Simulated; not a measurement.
# HfF6Rb2Co, a composed functional: a self-consistent calculation at fixed positions

Program: an electronic-structure code (development build), plane waves with its own PAW datasets. The cell is a crystal's, with a point defect. It was generated, and needn't be a real material.

## Input

Lengths are in Å, energies in eV and positions fractional. Keys for the starting density, mixing and convergence are left out.

```yaml
crystal:
  lattice:
    - [6.089425, 0.122562, -0.06078]
    - [-2.938571, 5.335586, 0.050668]
    - [-0.04771, 0.01838, 5.08485]
  atoms:
    - { symbol: Hf, position: [0.998398, 0.001685, 0.998131] }
    - { symbol: F, position: [0.168642, 0.833567, 0.207788] }
    - { symbol: F, position: [0.175337, 0.333336, 0.214881] }
    - { symbol: F, position: [0.662544, 0.82381, 0.203444] }
    - { symbol: F, position: [0.825362, 0.159224, 0.779631] }
    - { symbol: F, position: [0.328264, 0.164068, 0.798183] }
    - { symbol: F, position: [0.825746, 0.664756, 0.790896] }
    - { symbol: Rb, position: [0.328128, 0.677241, 0.685306] }
    - { symbol: Rb, position: [0.669268, 0.334836, 0.306418] }
    - { symbol: Co, position: [0.077095, 0.074756, 0.523715] }
kpoints:
  mp_grid: { grid: [2, 2, 2], shift: [0, 0, 0] }
magnetization:
  spin_polarized: false
scf:
  occupations: { method: fermi_dirac, width: 0.0136 }
hamiltonian:
  pseudopotentials: { kind: paw }
  xc: { preset: r2scan0, exx: 0.19 }
basis:
  ecutwfc: 500
```

## Result

The hybrid ran on the mesh above. Its free energy and density were then corrected to a 4×4×4 mesh, by adding the change that an r2SCAN run showed between the two meshes.

- Free energy: -32280.2340 eV per cell, -3228.0234 eV per atom (its zero depends on the PAW datasets)
- Valence electrons: 103
- k-points at the start of the run: 8
- Spin: not polarised

Electrons near each atom are the smooth valence density's integral over a sphere (radii in Å: Hf 1.40, F 0.96, Rb 1.40, Co 1.39). The spheres may overlap, only waves up to 11 Å⁻¹ are summed, and the values aren't ionic charges.

| Atom | Electrons |
|---|---|
| Hf 1 | 24.37 |
| F 2 | 6.77 |
| F 3 | 6.77 |
| F 4 | 6.75 |
| F 5 | 6.77 |
| F 6 | 6.80 |
| F 7 | 6.75 |
| Rb 8 | 7.44 |
| Rb 9 | 7.44 |
| Co 10 | 16.70 |

Long-wave Fourier components of the smooth valence density, as its integral over the cell times exp(-iG·r), in electrons:

| h k l | d, Å | Re | Im |
|---|---|---|---|
| 0 1 0 | 5.394 | 36.0 | -6.45 |
| 1 0 0 | 5.393 | 35.0 | -6.97 |
| 1 -1 0 | 5.212 | 37.3 | -0.21 |
| 0 0 1 | 5.084 | 11.9 | 2.43 |
| 1 0 -1 | 3.724 | 11.3 | 4.10 |
| 0 1 1 | 3.714 | 13.2 | 9.40 |
| 0 1 -1 | 3.685 | 8.06 | 3.30 |
| 1 -1 -1 | 3.677 | 8.19 | -1.92 |
| 1 0 1 | 3.675 | 8.37 | 8.96 |
| 1 -1 1 | 3.602 | 11.2 | 1.59 |
| 1 1 0 | 3.151 | 23.1 | -11.3 |
| 1 -2 0 | 3.043 | 26.4 | 6.82 |
| 2 -1 0 | 3.042 | 26.2 | -5.69 |
| 0 2 0 | 2.697 | 4.07 | -10.5 |

This state isn't known to be the ground state.
